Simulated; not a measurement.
# ZnF6Sn, a composed functional: a self-consistent calculation at fixed positions

Program: an electronic-structure code (development build), plane waves with its own PAW datasets. The cell is strained, with displaced atoms. It was generated, and needn't be a real material.

## Input

Lengths are in Å, energies in eV and positions fractional. Keys for the starting density, mixing and convergence are left out.

```yaml
crystal:
  lattice:
    - [5.150871, 0.004382, 0.004271]
    - [-2.57164, 4.460536, 0.002717]
    - [-2.570404, 1.490326, 4.534178]
  atoms:
    - { symbol: Zn, position: [0.490708, 0.487663, 0.493646] }
    - { symbol: F, position: [0.423609, 0.980411, 0.266125] }
    - { symbol: F, position: [0.020237, 0.191797, 0.252465] }
    - { symbol: F, position: [0.820159, 0.57839, 0.247155] }
    - { symbol: F, position: [0.594193, 0.021924, 0.757431] }
    - { symbol: F, position: [0.982216, 0.808859, 0.750866] }
    - { symbol: F, position: [0.197667, 0.433858, 0.746846] }
    - { symbol: Sn, position: [0.995874, 0.988131, 0.013203] }
kpoints:
  mp_grid: { grid: [4, 4, 4], shift: [0.5, 0.5, 0.5] }
magnetization:
  spin_polarized: false
scf:
  occupations: { method: methfessel_paxton, width: 0.2915 }
  lower_state_search: "off"
hamiltonian:
  pseudopotentials: { kind: paw }
  xc: { exchange: slater, correlation: lyp }
basis:
  ecutwfc: 420
```

## Result

- Free energy: -13745.1141 eV per cell, -1718.1393 eV per atom (its zero depends on the PAW datasets)
- Energy extrapolated to zero smearing: -13745.1141 eV per cell
- Valence electrons: 68
- k-points at the start of the run: 32
- Spin: not polarised

Electrons near each atom are the smooth valence density's integral over a sphere (radii in Å: Zn 1.40, F 0.96, Sn 1.40). The spheres may overlap, only waves up to 11 Å⁻¹ are summed, and the values aren't ionic charges.

| Atom | Electrons |
|---|---|
| Zn 1 | 10.56 |
| F 2 | 6.64 |
| F 3 | 6.66 |
| F 4 | 6.69 |
| F 5 | 6.68 |
| F 6 | 6.64 |
| F 7 | 6.61 |
| Sn 8 | 13.18 |

Long-wave Fourier components of the smooth valence density, as the integral over the cell of the density times exp(-iG·r), in electrons:

| h k l | d, Å | Re | Im |
|---|---|---|---|
| 0 0 1 | 4.535 | 0.15 | -1.17 |
| 1 0 0 | 4.245 | 6.85 | -0.08 |
| 0 1 0 | 4.238 | 6.11 | 0.34 |
| 1 -1 -1 | 4.236 | 7.10 | 0.50 |
| 0 1 1 | 3.735 | 13.6 | 0.91 |
| 1 -1 0 | 3.729 | 13.8 | -0.13 |
| 1 0 -1 | 3.728 | 15.0 | 2.12 |
| 1 0 1 | 2.709 | 18.4 | 0.68 |
| 1 -1 -2 | 2.704 | 18.8 | 0.97 |
| 0 1 -1 | 2.702 | 18.5 | 1.68 |
| 1 1 0 | 2.578 | 1.96 | 2.91 |
| 2 -1 -1 | 2.575 | 1.45 | 0.43 |
| 1 -2 -1 | 2.574 | 1.58 | -1.31 |
| 0 1 2 | 2.325 | -4.85 | -0.25 |

This state isn't known to be the ground state.
